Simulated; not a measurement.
# S4O8, r2SCAN: a self-consistent calculation at fixed positions

Program: an electronic-structure code (development build), plane waves with its own PAW datasets. The cell is a slab in vacuum. It was generated, and needn't be a real material.

## Input

Lengths are in Å, energies in eV and positions fractional. Keys for the starting density, mixing and convergence are left out.

```yaml
crystal:
  lattice:
    - [4.257637, 0.0, 0.0]
    - [0.279988, -4.311449, 0.0]
    - [0.0, 0.0, 28.23577523]
  atoms:
    - { symbol: S, position: [0.016202, 0.003136, 0.37904037] }
    - { symbol: S, position: [0.065583, 0.017624, 0.59131559] }
    - { symbol: S, position: [0.53295, 0.505009, 0.48564505] }
    - { symbol: S, position: [0.580359, 0.513506, 0.69896346] }
    - { symbol: O, position: [0.275794, 0.965645, 0.34867805] }
    - { symbol: O, position: [0.333574, 0.9718, 0.56063212] }
    - { symbol: O, position: [0.984572, 0.274173, 0.4064995] }
    - { symbol: O, position: [0.045192, 0.271731, 0.62220515] }
    - { symbol: O, position: [0.767751, 0.459294, 0.30103654] }
    - { symbol: O, position: [0.82625, 0.483725, 0.51562453] }
    - { symbol: O, position: [0.512371, 0.78513, 0.4543847] }
    - { symbol: O, position: [0.554222, 0.77666, 0.66898398] }
kpoints:
  mp_grid: { grid: [4, 4, 1], shift: [0.5, 0.0, 0.0] }
magnetization:
  spin_polarized: false
scf:
  occupations: { method: gaussian, width: 0.0307 }
  lower_state_search: "off"
hamiltonian:
  pseudopotentials: { kind: paw }
  xc: r2scan
efield:
  axis: 3
  dipole_correction: true
  amplitude: -0.122
basis:
  ecutwfc: 500
```

## Result

- Free energy: -8153.6882 eV per cell, -679.4740 eV per atom (its zero depends on the PAW datasets)
- Energy extrapolated to zero smearing: -8153.6751 eV per cell
- Valence electrons: 72
- k-points at the start of the run: 8
- Spin: not polarised

Electrons near each atom are the smooth valence density's integral over a sphere (radii in Å: S 1.32, O 0.95). The spheres may overlap, only waves up to 11 Å⁻¹ are summed, and the values aren't ionic charges.

| Atom | Electrons |
|---|---|
| S 1 | 8.16 |
| S 2 | 8.00 |
| S 3 | 7.11 |
| S 4 | 6.36 |
| O 5 | 5.92 |
| O 6 | 5.89 |
| O 7 | 5.95 |
| O 8 | 5.95 |
| O 9 | 5.06 |
| O 10 | 5.78 |
| O 11 | 5.78 |
| O 12 | 5.87 |

Long-wave Fourier components of the smooth valence density, as its integral over the cell times exp(-iG·r), in electrons:

| h k l | d, Å | Re | Im |
|---|---|---|---|
| 0 0 1 | 28.236 | -51.8 | 0.84 |
| 0 0 2 | 14.118 | 11.4 | -0.34 |
| 0 0 3 | 9.412 | 12.9 | -0.63 |
| 0 0 4 | 7.059 | -9.37 | 0.48 |
| 0 0 5 | 5.647 | -3.67 | 0.64 |
| 0 0 6 | 4.706 | 6.55 | -1.42 |
| 0 1 0 | 4.311 | 0.46 | 0.08 |
| 0 1 1 | 4.262 | -5.15 | -1.27 |
| 0 1 -1 | 4.262 | 0.67 | 1.72 |
| 1 0 0 | 4.249 | -0.21 | 1.96 |
| 1 0 1 | 4.201 | -0.52 | -5.60 |
| 1 0 -1 | 4.201 | -1.66 | 6.60 |
| 0 1 2 | 4.123 | 3.40 | 0.97 |
| 0 1 -2 | 4.123 | 1.01 | -1.10 |

This state isn't known to be the ground state.
